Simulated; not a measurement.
# Yb4N8Si4, a composed functional: a self-consistent calculation at fixed positions

Program: an electronic-structure code (development build), plane waves with its own PAW datasets. The cell is a known structure type with other elements put in, at an estimated volume. It was generated, and needn't be a real material.

## Input

Lengths are in Å, energies in eV and positions fractional. Keys for the starting density, mixing and convergence are left out.

```yaml
crystal:
  lattice:
    - [6.773941, 0.0, 0.0]
    - [0.0, 6.520299, 0.0]
    - [0.0, 0.0, 5.100941]
  atoms:
    - { symbol: Yb, position: [0.0257, 0.25, 0.63381] }
    - { symbol: Yb, position: [0.4743, 0.75, 0.13381] }
    - { symbol: Yb, position: [0.5257, 0.25, 0.86619] }
    - { symbol: Yb, position: [0.9743, 0.75, 0.36619] }
    - { symbol: "N", position: [0.18212, 0.05092, 0.09147] }
    - { symbol: "N", position: [0.31788, 0.94908, 0.59147] }
    - { symbol: "N", position: [0.68212, 0.44908, 0.40853] }
    - { symbol: "N", position: [0.81788, 0.55092, 0.90853] }
    - { symbol: "N", position: [0.81788, 0.94908, 0.90853] }
    - { symbol: "N", position: [0.68212, 0.05092, 0.40853] }
    - { symbol: "N", position: [0.31788, 0.55092, 0.59147] }
    - { symbol: "N", position: [0.18212, 0.44908, 0.09147] }
    - { symbol: Si, position: [0.3801, 0.25, 0.3655] }
    - { symbol: Si, position: [0.1199, 0.75, 0.8655] }
    - { symbol: Si, position: [0.8801, 0.25, 0.1345] }
    - { symbol: Si, position: [0.6199, 0.75, 0.6345] }
kpoints:
  mp_grid: { grid: [3, 3, 4], shift: [0.5, 0.5, 0.5] }
magnetization:
  spin_polarized: false
scf:
  occupations: { method: fermi_dirac }
  lower_state_search: standard
hamiltonian:
  pseudopotentials: { kind: paw }
  xc: { exchange: r2scan, correlation: pbe }
basis:
  ecutwfc: 500
```

## Result

- Free energy: -60838.4742 eV per cell, -3802.4046 eV per atom (its zero depends on the PAW datasets)
- Energy extrapolated to zero smearing: -60838.2508 eV per cell
- Valence electrons: 152
- k-points at the start of the run: 8
- Spin: not polarised

Electrons near each atom are the smooth valence density's integral over a sphere (radii in Å: Yb 1.40, N 1.02, Si 1.40). The spheres may overlap, only waves up to 11 Å⁻¹ are summed, and the values aren't ionic charges.

| Atom | Electrons |
|---|---|
| Yb 1 | 22.01 |
| Yb 2 | 22.01 |
| Yb 3 | 22.01 |
| Yb 4 | 22.01 |
| N 5 | 4.53 |
| N 6 | 4.53 |
| N 7 | 4.53 |
| N 8 | 4.53 |
| N 9 | 4.53 |
| N 10 | 4.53 |
| N 11 | 4.53 |
| N 12 | 4.53 |
| Si 13 | 3.14 |
| Si 14 | 3.14 |
| Si 15 | 3.14 |
| Si 16 | 3.14 |

Long-wave Fourier components of the smooth valence density, as its integral over the cell times exp(-iG·r), in electrons:

| h k l | d, Å | Re | Im |
|---|---|---|---|
| 1 0 1 | 4.075 | -35.0 | 0.00 |
| 1 0 -1 | 4.075 | -35.0 | 0.00 |
| 0 1 1 | 4.018 | 45.4 | 0.00 |
| 0 1 -1 | 4.018 | -45.4 | 0.00 |
| 1 1 1 | 3.455 | 2.85 | 0.00 |
| 1 1 -1 | 3.455 | 2.85 | 0.00 |
| 1 -1 1 | 3.455 | -2.85 | 0.00 |
| 1 -1 -1 | 3.455 | -2.85 | 0.00 |
| 2 0 0 | 3.387 | 47.1 | 0.00 |
| 0 2 0 | 3.260 | -50.4 | 0.00 |
| 2 1 0 | 3.006 | -23.3 | 0.00 |
| 2 -1 0 | 3.006 | 23.3 | 0.00 |
| 2 0 1 | 2.822 | 6.71 | 0.00 |
| 2 0 -1 | 2.822 | -6.71 | 0.00 |

This state isn't known to be the ground state.
